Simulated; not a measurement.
# Ba2MnTeO6, r2SCAN +U: a self-consistent calculation at fixed positions

Program: an electronic-structure code (development build), plane waves with its own PAW datasets. The cell is strained, with displaced atoms. It was generated, and needn't be a real material.

## Input

Lengths are in Å, energies in eV and positions fractional. Keys for the starting density, mixing and convergence are left out.

```yaml
crystal:
  lattice:
    - [0.07003, 4.513664, 4.26249]
    - [3.939446, 0.096956, 4.235564]
    - [3.801569, 4.34886, 0.234833]
  atoms:
    - { symbol: Ba, position: [0.237485, 0.231728, 0.278729] }
    - { symbol: Ba, position: [0.725353, 0.688905, 0.78528] }
    - { symbol: Mn, position: [0.009954, 0.959394, 0.994685] }
    - { symbol: Te, position: [0.448316, 0.490551, 0.528897] }
    - { symbol: O, position: [0.706785, 0.261748, 0.250873] }
    - { symbol: O, position: [0.256232, 0.754339, 0.249269] }
    - { symbol: O, position: [0.247377, 0.713815, 0.78162] }
    - { symbol: O, position: [0.718984, 0.305422, 0.70757] }
    - { symbol: O, position: [0.294545, 0.221237, 0.749743] }
    - { symbol: O, position: [0.710414, 0.695131, 0.307981] }
kpoints:
  mp_grid: { grid: [4, 4, 4], shift: [0.0, 0.5, 0.0] }
magnetization:
  spin_polarized: false
scf:
  occupations: { method: methfessel_paxton, width: 0.0389 }
  lower_state_search: "off"
hamiltonian:
  pseudopotentials: { kind: paw }
  xc: r2scan
  hubbard:
    projectors: all-electron-ortho-atomic
    sites: [{ species: Mn, l: d, u_eff: 1.3 }]
basis:
  ecutwfc: 500
```

## Result

- Free energy: -26239.2356 eV per cell, -2623.9236 eV per atom (its zero depends on the PAW datasets)
- Energy extrapolated to zero smearing: -26239.2354 eV per cell
- Valence electrons: 87
- k-points at the start of the run: 32
- Spin: not polarised

Electrons near each atom are the smooth valence density's integral over a sphere (radii in Å: Ba 1.40, Mn 1.40, Te 1.40, O 0.95). The spheres may overlap, only waves up to 11 Å⁻¹ are summed, and the values aren't ionic charges.

| Atom | Electrons |
|---|---|
| Ba 1 | 7.39 |
| Ba 2 | 7.45 |
| Mn 3 | 14.62 |
| Te 4 | 15.48 |
| O 5 | 5.77 |
| O 6 | 5.70 |
| O 7 | 5.93 |
| O 8 | 5.74 |
| O 9 | 5.86 |
| O 10 | 5.74 |

Eigenvalues of the Hubbard occupation matrices (for one spin):

- Mn 3 3d: 0.10 0.17 0.57 0.96 0.98

Long-wave Fourier components of the smooth valence density, as the integral over the cell of the density times exp(-iG·r), in electrons:

| h k l | d, Å | Re | Im |
|---|---|---|---|
| 1 1 1 | 4.881 | 0.24 | 0.66 |
| 1 0 0 | 4.757 | -5.00 | -4.73 |
| 0 1 0 | 4.752 | -5.80 | 1.98 |
| 0 0 1 | 4.528 | -1.38 | 2.47 |
| 1 0 1 | 4.376 | 23.0 | -1.57 |
| 1 1 0 | 4.121 | 23.4 | 1.43 |
| 0 1 1 | 3.831 | 22.2 | 2.07 |
| 2 1 1 | 3.098 | 16.6 | 9.38 |
| 0 1 -1 | 2.911 | 16.8 | 7.66 |
| 1 -1 0 | 2.910 | 16.2 | -6.94 |
| 1 2 1 | 2.883 | 15.0 | 3.53 |
| 1 1 2 | 2.856 | 16.1 | 0.04 |
| 1 0 -1 | 2.735 | 15.1 | 1.07 |
| 2 0 1 | 2.635 | -0.18 | -3.74 |

This state isn't known to be the ground state. Spin polarisation was switched off, and a magnetic state may lie much lower.
